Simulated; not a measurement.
# CaCuO2, r2SCAN0: a self-consistent calculation at fixed positions

Program: an electronic-structure code (development build), plane waves with its own PAW datasets. The cell matches entry 1525980 of the Crystallography Open Database, at 1.041 times its volume per atom.

## Input

Lengths are in Å, energies in eV and positions fractional. Keys for the starting density, mixing and convergence are left out.

```yaml
crystal:
  lattice:
    - [3.94931085, 0.0, 0.0]
    - [0.0, 3.94931085, 0.0]
    - [0.0, 0.0, 3.25410242]
  atoms:
    - { symbol: Ca, position: [0.5, 0.5, 0.5], spin: 0.0 }
    - { symbol: Cu, position: [0.0, 0.0, 0.0], spin: 1.0 }
    - { symbol: O, position: [0.0, 0.5, 0.0], spin: 0.0 }
    - { symbol: O, position: [0.5, 0.0, 0.0], spin: 0.0 }
kpoints:
  mp_grid: { grid: [5, 5, 6], shift: [0, 0, 0] }
magnetization:
  spin_polarized: true
scf:
  occupations: { method: gaussian, width: 0.0313 }
hamiltonian:
  pseudopotentials: { kind: paw }
  xc: r2scan0
basis:
  ecutwfc: 500
```

## Result

- Free energy: -9589.5125 eV per cell, -2397.3781 eV per atom (its zero depends on the PAW datasets)
- Energy extrapolated to zero smearing: -9589.5125 eV per cell
- Valence electrons: 41
- k-points at the start of the run: 24
- Spin: collinear
- Total spin moment of the cell: about 1.0 μB

Electrons near each atom are the smooth valence density's integral over a sphere (radii in Å: Ca 1.40, Cu 1.40, O 0.95). The spheres may overlap, only waves up to 11 Å⁻¹ are summed, and the values aren't ionic charges. The spin moments are the program's own, from other spheres that don't overlap.

| Atom | Electrons | Spin moment, μB |
|---|---|---|
| Ca 1 | 8.43 | -0.01 |
| Cu 2 | 18.85 | 0.78 |
| O 3 | 5.73 | 0.12 |
| O 4 | 5.73 | 0.12 |

Long-wave Fourier components of the smooth valence density, as its integral over the cell times exp(-iG·r), in electrons:

| h k l | d, Å | Re | Im |
|---|---|---|---|
| 0 1 0 | 3.949 | 9.03 | 0.00 |
| 1 0 0 | 3.949 | 9.03 | 0.00 |
| 0 0 1 | 3.254 | 18.6 | 0.00 |
| 1 1 0 | 2.793 | 10.5 | 0.00 |
| 1 -1 0 | 2.793 | 10.5 | 0.00 |
| 0 1 1 | 2.511 | 17.9 | 0.00 |
| 0 1 -1 | 2.511 | 17.9 | 0.00 |
| 1 0 1 | 2.511 | 17.9 | 0.00 |
| 1 0 -1 | 2.511 | 17.9 | 0.00 |
| 1 1 1 | 2.119 | 1.46 | 0.00 |
| 1 1 -1 | 2.119 | 1.46 | 0.00 |
| 1 -1 1 | 2.119 | 1.46 | 0.00 |
| 1 -1 -1 | 2.119 | 1.46 | 0.00 |
| 0 2 0 | 1.975 | 20.8 | 0.00 |

This state isn't known to be the ground state.
